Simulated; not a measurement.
# Tm10Ce2, PBE: a self-consistent calculation at fixed positions

Program: an electronic-structure code (development build), plane waves with its own PAW datasets. The cell is a crystal's, with a point defect. It was generated, and needn't be a real material.

## Input

Lengths are in Å, energies in eV and positions fractional. Keys for the starting density, mixing and convergence are left out.

```yaml
crystal:
  lattice:
    - [3.022913, 5.266175, 0.004088]
    - [-3.026203, 5.27201, 5.076484]
    - [3.025019, -5.263455, 5.066887]
  atoms:
    - { symbol: Tm, position: [0.499445, 0.498639, 0.995353] }
    - { symbol: Tm, position: [0.493051, 0.004744, 0.495003] }
    - { symbol: Tm, position: [0.509639, 0.243936, 0.25153] }
    - { symbol: Tm, position: [0.516492, 0.760127, 0.750598] }
    - { symbol: Tm, position: [0.999339, 0.51558, 0.999844] }
    - { symbol: Ce, position: [0.997588, 0.996582, 0.505009] }
    - { symbol: Tm, position: [0.026608, 0.001474, 0.996953] }
    - { symbol: Ce, position: [0.998346, 0.481737, 0.495169] }
    - { symbol: Tm, position: [0.321906, 0.665607, 0.316097] }
    - { symbol: Tm, position: [0.330239, 0.161412, 0.834051] }
    - { symbol: Tm, position: [0.666853, 0.832746, 0.159632] }
    - { symbol: Tm, position: [0.670506, 0.330398, 0.661373] }
kpoints:
  mp_grid: { grid: [4, 3, 3], shift: [0.5, 0.5, 0.5] }
magnetization:
  spin_polarized: false
scf:
  occupations: { method: fermi_dirac }
  lower_state_search: "off"
hamiltonian:
  pseudopotentials: { kind: paw }
  xc: pbe
basis:
  ecutwfc: 420
```

## Result

- Free energy: -142259.6296 eV per cell, -11854.9691 eV per atom (its zero depends on the PAW datasets)
- Energy extrapolated to zero smearing: -142258.0668 eV per cell
- Valence electrons: 254
- k-points at the start of the run: 18
- Spin: not polarised

Electrons near each atom are the smooth valence density's integral over a sphere (radii in Å: Tm 1.40, Ce 1.40). The spheres may overlap, only waves up to 11 Å⁻¹ are summed, and the values aren't ionic charges.

| Atom | Electrons |
|---|---|
| Tm 1 | 21.17 |
| Tm 2 | 21.22 |
| Tm 3 | 21.21 |
| Tm 4 | 21.19 |
| Tm 5 | 21.19 |
| Ce 6 | 9.70 |
| Tm 7 | 20.81 |
| Ce 8 | 9.28 |
| Tm 9 | 21.14 |
| Tm 10 | 21.18 |
| Tm 11 | 21.18 |
| Tm 12 | 21.17 |

Long-wave Fourier components of the smooth valence density, as its integral over the cell times exp(-iG·r), in electrons:

| h k l | d, Å | Re | Im |
|---|---|---|---|
| 0 1 0 | 7.297 | 3.11 | 0.24 |
| 0 0 1 | 7.289 | 24.6 | -0.57 |
| 1 1 -1 | 5.267 | -41.8 | 1.57 |
| 0 1 -1 | 5.247 | -39.9 | 4.34 |
| 1 0 0 | 5.244 | -60.5 | -1.29 |
| 1 1 0 | 5.213 | -3.02 | -1.78 |
| 1 0 -1 | 5.207 | 23.2 | -4.62 |
| 0 1 1 | 5.072 | -0.29 | 8.22 |
| 1 2 -1 | 3.707 | 15.7 | -8.22 |
| 1 1 -2 | 3.703 | -0.70 | -0.27 |
| 1 0 1 | 3.689 | 19.1 | -3.26 |
| 1 -1 0 | 3.689 | -2.83 | -5.61 |
| 1 2 0 | 3.656 | 8.67 | -10.3 |
| 1 0 -2 | 3.650 | 10.9 | -1.85 |

This state isn't known to be the ground state.
